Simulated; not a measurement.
# FeCl2C4H12, PBE: a self-consistent calculation at fixed positions

Program: an electronic-structure code (development build), plane waves with its own PAW datasets. The system is an isolated atom, molecule or cluster in a periodic box.

## Input

Lengths are in Å, energies in eV and positions fractional. Keys for the starting density, mixing and convergence are left out.

```yaml
crystal:
  lattice:
    - [14.806585, 0.0, 0.0]
    - [0.0, 14.806585, 0.0]
    - [0.0, 0.0, 14.806585]
  atoms:
    - { symbol: Fe, position: [0.5, 0.5, 0.5], spin: 4 }
    - { symbol: Cl, position: [0.647646089, 0.5, 0.5] }
    - { symbol: Cl, position: [0.5, 0.647646089, 0.5] }
    - { symbol: C, position: [0.368741421, 0.5, 0.5] }
    - { symbol: H, position: [0.344448177, 0.5, 0.569491999] }
    - { symbol: H, position: [0.344448177, 0.560181836, 0.465254001] }
    - { symbol: H, position: [0.344448177, 0.439818164, 0.465254001] }
    - { symbol: C, position: [0.5, 0.368741421, 0.5] }
    - { symbol: H, position: [0.5, 0.344448177, 0.569491999] }
    - { symbol: H, position: [0.439818164, 0.344448177, 0.465254001] }
    - { symbol: H, position: [0.560181836, 0.344448177, 0.465254001] }
    - { symbol: C, position: [0.5, 0.5, 0.631258579] }
    - { symbol: H, position: [0.5, 0.569491999, 0.655551823] }
    - { symbol: H, position: [0.439818164, 0.465254001, 0.655551823] }
    - { symbol: H, position: [0.560181836, 0.465254001, 0.655551823] }
    - { symbol: C, position: [0.5, 0.5, 0.368741421] }
    - { symbol: H, position: [0.5, 0.569491999, 0.344448177] }
    - { symbol: H, position: [0.560181836, 0.465254001, 0.344448177] }
    - { symbol: H, position: [0.439818164, 0.465254001, 0.344448177] }
kpoints:
  mp_grid: { grid: [1, 1, 1], shift: [0.0, 0.0, 0.0] }
magnetization:
  spin_polarized: true
scf:
  occupations: { method: cold, width: 0.0347 }
hamiltonian:
  pseudopotentials: { kind: paw }
  xc: pbe
basis:
  ecutwfc: 420
```

## Result

- Free energy: -7833.0391 eV per cell, -412.2652 eV per atom (its zero depends on the PAW datasets)
- Energy extrapolated to zero smearing: -7833.0391 eV per cell
- Valence electrons: 58
- k-points at the start of the run: 1
- Spin: collinear
- Total spin moment of the cell: about 2.0 μB

Electrons near each atom are the smooth valence density's integral over a sphere (radii in Å: Fe 1.40, Cl 1.28, C 1.06, H 0.66). The spheres may overlap, only waves up to 11 Å⁻¹ are summed, and the values aren't ionic charges. The spin moments are the program's own, from other spheres that don't overlap.

| Atom | Electrons | Spin moment, μB |
|---|---|---|
| Fe 1 | 16.64 | 2.48 |
| Cl 2 | 6.20 | 0.06 |
| Cl 3 | 6.21 | 0.04 |
| C 4 | 4.44 | -0.02 |
| H 5 | 0.87 | 0.00 |
| H 6 | 0.87 | 0.00 |
| H 7 | 0.88 | 0.00 |
| C 8 | 4.44 | -0.02 |
| H 9 | 0.87 | 0.00 |
| H 10 | 0.88 | 0.00 |
| H 11 | 0.87 | 0.00 |
| C 12 | 4.40 | -0.09 |
| H 13 | 0.87 | 0.00 |
| H 14 | 0.87 | 0.00 |
| H 15 | 0.87 | 0.00 |
| C 16 | 4.40 | -0.09 |
| H 17 | 0.87 | 0.01 |
| H 18 | 0.87 | 0.00 |
| H 19 | 0.87 | 0.00 |

Long-wave Fourier components of the smooth valence density, as its integral over the cell times exp(-iG·r), in electrons:

| h k l | d, Å | Re | Im |
|---|---|---|---|
| 0 0 1 | 14.807 | -51.5 | -0.02 |
| 0 1 0 | 14.807 | -51.0 | 0.26 |
| 1 0 0 | 14.807 | -51.0 | 0.27 |
| 0 1 1 | 10.470 | 44.9 | -0.32 |
| 0 1 -1 | 10.470 | 44.9 | -0.30 |
| 1 0 1 | 10.470 | 44.9 | -0.33 |
| 1 0 -1 | 10.470 | 44.9 | -0.30 |
| 1 1 0 | 10.470 | 44.4 | -0.67 |
| 1 -1 0 | 10.470 | 44.4 | 0.04 |
| 1 1 1 | 8.549 | -38.8 | 0.76 |
| 1 1 -1 | 8.549 | -38.8 | 0.72 |
| 1 -1 1 | 8.549 | -38.8 | 0.00 |
| 1 -1 -1 | 8.549 | -38.8 | -0.04 |
| 0 0 2 | 7.403 | 36.9 | 0.13 |

This state isn't known to be the ground state.
